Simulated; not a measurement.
# Cd2P2S6, r2SCAN: a self-consistent calculation at fixed positions

Program: an electronic-structure code (development build), plane waves with its own PAW datasets. The cell is a slab in vacuum. It was generated, and needn't be a real material.

## Input

Lengths are in Å, energies in eV and positions fractional. Keys for the starting density, mixing and convergence are left out.

```yaml
crystal:
  lattice:
    - [6.449968, 0.0, 0.0]
    - [3.50843, 6.648475, 0.0]
    - [0.0, 0.0, 21.79786735]
  atoms:
    - { symbol: Cd, position: [0.416356, 0.843447, 0.52786317] }
    - { symbol: Cd, position: [0.95928, 0.777177, 0.6100536] }
    - { symbol: P, position: [0.8178, 0.069974, 0.46032819] }
    - { symbol: P, position: [0.969717, 0.763124, 0.43188338] }
    - { symbol: S, position: [0.862601, 0.256562, 0.38994641] }
    - { symbol: S, position: [0.45463, 0.169245, 0.4703218] }
    - { symbol: S, position: [0.957155, 0.099801, 0.54273587] }
    - { symbol: S, position: [0.900664, 0.612294, 0.50233783] }
    - { symbol: S, position: [0.321144, 0.688801, 0.42681319] }
    - { symbol: S, position: [0.423552, 0.521204, 0.59228395] }
kpoints:
  mp_grid: { grid: [3, 3, 1], shift: [0.5, 0.5, 0.0] }
magnetization:
  spin_polarized: false
scf:
  occupations: { method: fermi_dirac }
  lower_state_search: "off"
hamiltonian:
  pseudopotentials: { kind: paw }
  xc: r2scan
efield:
  axis: 3
  dipole_correction: true
basis:
  ecutwfc: 500
```

## Result

- Free energy: -23488.3160 eV per cell, -2348.8316 eV per atom (its zero depends on the PAW datasets)
- Energy extrapolated to zero smearing: -23488.1636 eV per cell
- Valence electrons: 86
- k-points at the start of the run: 5
- Spin: not polarised

Electrons near each atom are the smooth valence density's integral over a sphere (radii in Å: Cd 1.40, P 1.39, S 1.32). The spheres may overlap, only waves up to 11 Å⁻¹ are summed, and the values aren't ionic charges.

| Atom | Electrons |
|---|---|
| Cd 1 | 18.54 |
| Cd 2 | 18.49 |
| P 3 | 5.19 |
| P 4 | 5.00 |
| S 5 | 5.09 |
| S 6 | 5.23 |
| S 7 | 5.37 |
| S 8 | 5.31 |
| S 9 | 5.29 |
| S 10 | 4.98 |

Long-wave Fourier components of the smooth valence density, as its integral over the cell times exp(-iG·r), in electrons:

| h k l | d, Å | Re | Im |
|---|---|---|---|
| 0 0 1 | 21.798 | -76.2 | 10.2 |
| 0 0 2 | 10.899 | 51.2 | -16.0 |
| 0 0 3 | 7.266 | -22.1 | 15.4 |
| 0 1 0 | 6.649 | 12.3 | 31.2 |
| 0 1 1 | 6.359 | -26.4 | -25.9 |
| 0 1 -1 | 6.359 | 2.04 | -28.4 |
| 1 1 0 | 5.898 | 9.28 | 6.22 |
| 1 0 0 | 5.704 | 7.28 | -0.81 |
| 1 1 1 | 5.694 | -15.2 | -4.14 |
| 1 1 -1 | 5.694 | 0.82 | -0.83 |
| 0 1 2 | 5.676 | 33.4 | 14.3 |
| 0 1 -2 | 5.676 | -10.3 | 19.3 |
| 1 0 1 | 5.519 | -2.52 | 6.83 |
| 1 0 -1 | 5.519 | -4.20 | -3.12 |

This state isn't known to be the ground state.
